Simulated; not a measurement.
# NOH, r2SCAN: a self-consistent calculation at fixed positions

Program: an electronic-structure code (development build), plane waves with its own PAW datasets. The system is an isolated atom, molecule or cluster in a periodic box.

## Input

Lengths are in Å, energies in eV and positions fractional. Keys for the starting density, mixing and convergence are left out.

```yaml
crystal:
  lattice:
    - [8.936939, 0.0, 0.0]
    - [0.0, 9.809863, 0.0]
    - [0.0, 0.0, 9.594306]
  atoms:
    - { symbol: "N", position: [0.534056658, 0.48758021, 0.544195564] }
    - { symbol: O, position: [0.516806486, 0.424481676, 0.434018561] }
    - { symbol: H, position: [0.465943342, 0.575518324, 0.565981439] }
kpoints:
  mp_grid: { grid: [1, 1, 1], shift: [0.0, 0.0, 0.0] }
magnetization:
  spin_polarized: false
scf:
  occupations: { method: fermi_dirac }
  lower_state_search: "off"
hamiltonian:
  pseudopotentials: { kind: paw }
  xc: r2scan
basis:
  ecutwfc: 500
```

## Result

- Free energy: -965.3483 eV per cell, -321.7828 eV per atom (its zero depends on the PAW datasets)
- Energy extrapolated to zero smearing: -965.3466 eV per cell
- Valence electrons: 12
- k-points at the start of the run: 1
- Spin: not polarised

Electrons near each atom are the smooth valence density's integral over a sphere (radii in Å: N 1.02, O 0.95, H 0.66). The spheres may overlap, only waves up to 11 Å⁻¹ are summed, and the values aren't ionic charges.

| Atom | Electrons |
|---|---|
| N 1 | 5.45 |
| O 2 | 5.87 |
| H 3 | 0.88 |

Long-wave Fourier components of the smooth valence density, as its integral over the cell times exp(-iG·r), in electrons:

| h k l | d, Å | Re | Im |
|---|---|---|---|
| 0 1 0 | 9.810 | -10.8 | -2.75 |
| 0 0 1 | 9.594 | -10.7 | -0.71 |
| 1 0 0 | 8.937 | -11.3 | 1.52 |
| 0 1 1 | 6.859 | 8.57 | 2.91 |
| 0 1 -1 | 6.859 | 10.7 | 1.96 |
| 1 1 0 | 6.606 | 10.6 | 1.21 |
| 1 -1 0 | 6.606 | 9.65 | -4.01 |
| 1 0 1 | 6.539 | 10.0 | -0.64 |
| 1 0 -1 | 6.539 | 10.1 | -2.10 |
| 1 1 1 | 5.441 | -8.37 | -1.60 |
| 1 1 -1 | 5.441 | -10.6 | -0.49 |
| 1 -1 1 | 5.441 | -9.62 | 3.11 |
| 1 -1 -1 | 5.441 | -7.69 | 4.03 |
| 0 2 0 | 4.905 | 7.72 | 4.46 |

This state isn't known to be the ground state.
